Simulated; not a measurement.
# F8Zn2Sr2, PBE: a self-consistent calculation at fixed positions

Program: an electronic-structure code (development build), plane waves with its own PAW datasets. The cell is strained, with displaced atoms. It was generated, and needn't be a real material.

## Input

Lengths are in Å, energies in eV and positions fractional. Keys for the starting density, mixing and convergence are left out.

```yaml
crystal:
  lattice:
    - [-0.031352, 5.378329, -0.067413]
    - [5.487277, -0.031352, -0.059804]
    - [2.791943, 2.74561, -5.788038]
  atoms:
    - { symbol: F, position: [0.252688, 0.32343, 0.819909] }
    - { symbol: F, position: [0.073784, 0.181655, 0.332663] }
    - { symbol: F, position: [0.929569, 0.810523, 0.850583] }
    - { symbol: F, position: [0.549341, 0.4684, 0.349251] }
    - { symbol: F, position: [0.524813, 0.921151, 0.66517] }
    - { symbol: F, position: [0.697665, 0.070059, 0.139124] }
    - { symbol: F, position: [0.814038, 0.404594, 0.646101] }
    - { symbol: F, position: [0.169357, 0.793287, 0.135493] }
    - { symbol: Zn, position: [0.037567, 0.05166, 0.975917] }
    - { symbol: Zn, position: [0.75925, 0.240777, 0.50288] }
    - { symbol: Sr, position: [0.523783, 0.513458, 0.991718] }
    - { symbol: Sr, position: [0.283705, 0.773003, 0.481689] }
kpoints:
  mp_grid: { grid: [4, 4, 3], shift: [0.0, 0.5, 0.5] }
magnetization:
  spin_polarized: false
scf:
  occupations: { method: fermi_dirac }
  lower_state_search: "off"
hamiltonian:
  pseudopotentials: { kind: paw }
  xc: pbe
basis:
  ecutwfc: 420
```

## Result

- Free energy: -20205.1008 eV per cell, -1683.7584 eV per atom (its zero depends on the PAW datasets)
- Energy extrapolated to zero smearing: -20205.1008 eV per cell
- Valence electrons: 100
- k-points at the start of the run: 24
- Spin: not polarised

Electrons near each atom are the smooth valence density's integral over a sphere (radii in Å: F 0.96, Zn 1.40, Sr 1.40). The spheres may overlap, only waves up to 11 Å⁻¹ are summed, and the values aren't ionic charges.

| Atom | Electrons |
|---|---|
| F 1 | 6.94 |
| F 2 | 6.78 |
| F 3 | 6.73 |
| F 4 | 6.73 |
| F 5 | 6.79 |
| F 6 | 6.80 |
| F 7 | 6.81 |
| F 8 | 6.77 |
| Zn 9 | 13.90 |
| Zn 10 | 13.13 |
| Sr 11 | 8.05 |
| Sr 12 | 8.01 |

Long-wave Fourier components of the smooth valence density, as the integral over the cell of the density times exp(-iG·r), in electrons:

| h k l | d, Å | Re | Im |
|---|---|---|---|
| 0 0 1 | 5.722 | 0.75 | 2.39 |
| 0 1 1 | 4.990 | 7.25 | 6.42 |
| 1 0 1 | 4.915 | 7.12 | -7.67 |
| 0 1 0 | 4.904 | 7.99 | -9.78 |
| 1 0 0 | 4.820 | 4.60 | 4.76 |
| 1 -1 0 | 3.863 | 1.56 | 1.72 |
| 1 1 1 | 3.817 | -1.20 | -4.42 |
| 1 1 2 | 3.226 | 28.1 | -4.45 |
| 1 -1 1 | 3.205 | 27.9 | -1.74 |
| 1 -1 -1 | 3.198 | 25.3 | -2.70 |
| 0 1 2 | 3.165 | 9.35 | -9.70 |
| 1 0 2 | 3.149 | 13.0 | 11.8 |
| 1 1 0 | 3.127 | 27.1 | -5.90 |
| 0 1 -1 | 3.100 | 10.2 | 9.90 |

This state isn't known to be the ground state.
